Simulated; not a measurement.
# Pb2Ga4O8, PBE: a self-consistent calculation at fixed positions

Program: an electronic-structure code (development build), plane waves with its own PAW datasets. The cell is strained, with displaced atoms. It was generated, and needn't be a real material.

## Input

Lengths are in Å, energies in eV and positions fractional. Keys for the starting density, mixing and convergence are left out.

```yaml
crystal:
  lattice:
    - [-8.866339, -0.107153, -0.120822]
    - [0.07355, -0.078377, 5.25823]
    - [0.095656, 4.707725, 2.558365]
  atoms:
    - { symbol: Pb, position: [0.737361, 0.968158, 0.027127] }
    - { symbol: Pb, position: [0.239181, 0.01116, 0.954212] }
    - { symbol: Ga, position: [0.93296, 0.29724, 0.337417] }
    - { symbol: Ga, position: [0.058954, 0.632998, 0.669605] }
    - { symbol: Ga, position: [0.547734, 0.300246, 0.330496] }
    - { symbol: Ga, position: [0.455659, 0.609739, 0.674791] }
    - { symbol: O, position: [0.947047, 0.690033, 0.330319] }
    - { symbol: O, position: [0.052872, 0.989346, 0.620524] }
    - { symbol: O, position: [0.582571, 0.637992, 0.360671] }
    - { symbol: O, position: [0.438156, 0.007373, 0.599467] }
    - { symbol: O, position: [0.987869, 0.289594, 0.025137] }
    - { symbol: O, position: [0.497233, 0.280029, 0.987901] }
    - { symbol: O, position: [0.755185, 0.117308, 0.372554] }
    - { symbol: O, position: [0.245011, 0.506454, 0.57819] }
kpoints:
  mp_grid: { grid: [2, 4, 4], shift: [0.5, 0.5, 0.5] }
magnetization:
  spin_polarized: false
scf:
  occupations: { method: fermi_dirac }
  lower_state_search: "off"
hamiltonian:
  pseudopotentials: { kind: paw }
  xc: pbe
basis:
  ecutwfc: 420
```

## Result

- Free energy: -43485.5458 eV per cell, -3106.1104 eV per atom (its zero depends on the PAW datasets)
- Energy extrapolated to zero smearing: -43485.5458 eV per cell
- Valence electrons: 128
- k-points at the start of the run: 16
- Spin: not polarised

Electrons near each atom are the smooth valence density's integral over a sphere (radii in Å: Pb 1.40, Ga 1.40, O 0.95). The spheres may overlap, only waves up to 11 Å⁻¹ are summed, and the values aren't ionic charges.

| Atom | Electrons |
|---|---|
| Pb 1 | 11.86 |
| Pb 2 | 11.76 |
| Ga 3 | 13.16 |
| Ga 4 | 12.88 |
| Ga 5 | 12.87 |
| Ga 6 | 12.69 |
| O 7 | 5.61 |
| O 8 | 5.73 |
| O 9 | 5.67 |
| O 10 | 5.66 |
| O 11 | 5.67 |
| O 12 | 5.69 |
| O 13 | 5.71 |
| O 14 | 5.60 |

Long-wave Fourier components of the smooth valence density, as the integral over the cell of the density times exp(-iG·r), in electrons:

| h k l | d, Å | Re | Im |
|---|---|---|---|
| 1 0 0 | 8.862 | 0.00 | 1.87 |
| 0 0 1 | 4.744 | -13.2 | -2.23 |
| 0 1 0 | 4.657 | 0.21 | -9.06 |
| 0 1 1 | 4.539 | -0.97 | -9.43 |
| 2 0 0 | 4.431 | 27.5 | -2.39 |
| 1 0 -1 | 4.227 | -28.5 | 2.45 |
| 1 -1 0 | 4.144 | -7.19 | 2.68 |
| 1 0 1 | 4.139 | 28.6 | 0.24 |
| 1 1 0 | 4.101 | 11.6 | 8.04 |
| 1 -1 -1 | 4.101 | 7.61 | -5.86 |
| 1 1 1 | 3.982 | -11.2 | -5.20 |
| 2 0 -1 | 3.280 | -23.8 | -1.36 |
| 2 -1 0 | 3.231 | -32.3 | 4.84 |
| 2 -1 -1 | 3.230 | -28.8 | 3.44 |

This state isn't known to be the ground state.
